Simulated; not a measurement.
# Au4Ba2P8, a composed functional: a self-consistent calculation at fixed positions

Program: an electronic-structure code (development build), plane waves with its own PAW datasets. The cell is a slab in vacuum. It was generated, and needn't be a real material.

## Input

Lengths are in Å, energies in eV and positions fractional. Keys for the starting density, mixing and convergence are left out.

```yaml
crystal:
  lattice:
    - [11.635178, 0.0, 0.0]
    - [-0.903528, 5.417823, 0.0]
    - [0.0, 0.0, 21.63629532]
  atoms:
    - { symbol: Au, position: [0.640876, 0.682512, 0.50433673] }
    - { symbol: Au, position: [0.025367, 0.486478, 0.57866361] }
    - { symbol: Au, position: [0.427698, 0.498517, 0.39285838] }
    - { symbol: Au, position: [0.169022, 0.041233, 0.55961776] }
    - { symbol: Ba, position: [0.32444, 0.602496, 0.54234508] }
    - { symbol: Ba, position: [0.868335, 0.926202, 0.60714162] }
    - { symbol: P, position: [0.627137, 0.096988, 0.45897424] }
    - { symbol: P, position: [0.678419, 0.339715, 0.54384879] }
    - { symbol: P, position: [0.952879, 0.505818, 0.47653351] }
    - { symbol: P, position: [0.946153, 0.104625, 0.45084256] }
    - { symbol: P, position: [0.446598, 0.087787, 0.44290327] }
    - { symbol: P, position: [0.513321, 0.199941, 0.59451993] }
    - { symbol: P, position: [0.119344, 0.664525, 0.42610784] }
    - { symbol: P, position: [0.135236, 0.06138, 0.45220469] }
kpoints:
  mp_grid: { grid: [2, 4, 1], shift: [0.0, 0.5, 0.0] }
magnetization:
  spin_polarized: false
scf:
  occupations: { method: fermi_dirac }
  lower_state_search: "off"
hamiltonian:
  pseudopotentials: { kind: paw }
  xc: { exchange: { b88: 0.48, pbe: 0.52 }, correlation: lda }
efield:
  axis: 3
  dipole_correction: true
basis:
  ecutwfc: 420
```

## Result

- Free energy: -71281.3342 eV per cell, -5091.5239 eV per atom (its zero depends on the PAW datasets)
- Energy extrapolated to zero smearing: -71281.1785 eV per cell
- Valence electrons: 136
- k-points at the start of the run: 4
- Spin: not polarised

Electrons near each atom are the smooth valence density's integral over a sphere (radii in Å: Au 1.40, Ba 1.40, P 1.39). The spheres may overlap, only waves up to 11 Å⁻¹ are summed, and the values aren't ionic charges.

| Atom | Electrons |
|---|---|
| Au 1 | 18.01 |
| Au 2 | 17.87 |
| Au 3 | 17.67 |
| Au 4 | 17.87 |
| Ba 5 | 7.32 |
| Ba 6 | 7.31 |
| P 7 | 4.65 |
| P 8 | 4.94 |
| P 9 | 4.61 |
| P 10 | 4.46 |
| P 11 | 4.42 |
| P 12 | 4.26 |
| P 13 | 4.47 |
| P 14 | 4.65 |

Long-wave Fourier components of the smooth valence density, as its integral over the cell times exp(-iG·r), in electrons:

| h k l | d, Å | Re | Im |
|---|---|---|---|
| 0 0 1 | 21.636 | -121 | 8.30 |
| 1 0 0 | 11.477 | 1.83 | -11.7 |
| 0 0 2 | 10.818 | 83.4 | -15.2 |
| 1 0 1 | 10.139 | -4.80 | 28.2 |
| 1 0 -1 | 10.139 | 0.78 | -9.72 |
| 1 0 2 | 7.872 | 4.25 | -32.8 |
| 1 0 -2 | 7.872 | -0.37 | 27.4 |
| 0 0 3 | 7.212 | -37.4 | 19.8 |
| 1 0 3 | 6.106 | 2.14 | 23.4 |
| 1 0 -3 | 6.106 | -2.68 | -35.5 |
| 2 0 0 | 5.738 | 19.4 | -18.0 |
| 2 0 1 | 5.547 | -5.22 | 15.9 |
| 2 0 -1 | 5.547 | -24.8 | 24.2 |
| 0 1 0 | 5.418 | -16.8 | 5.02 |

This state isn't known to be the ground state.
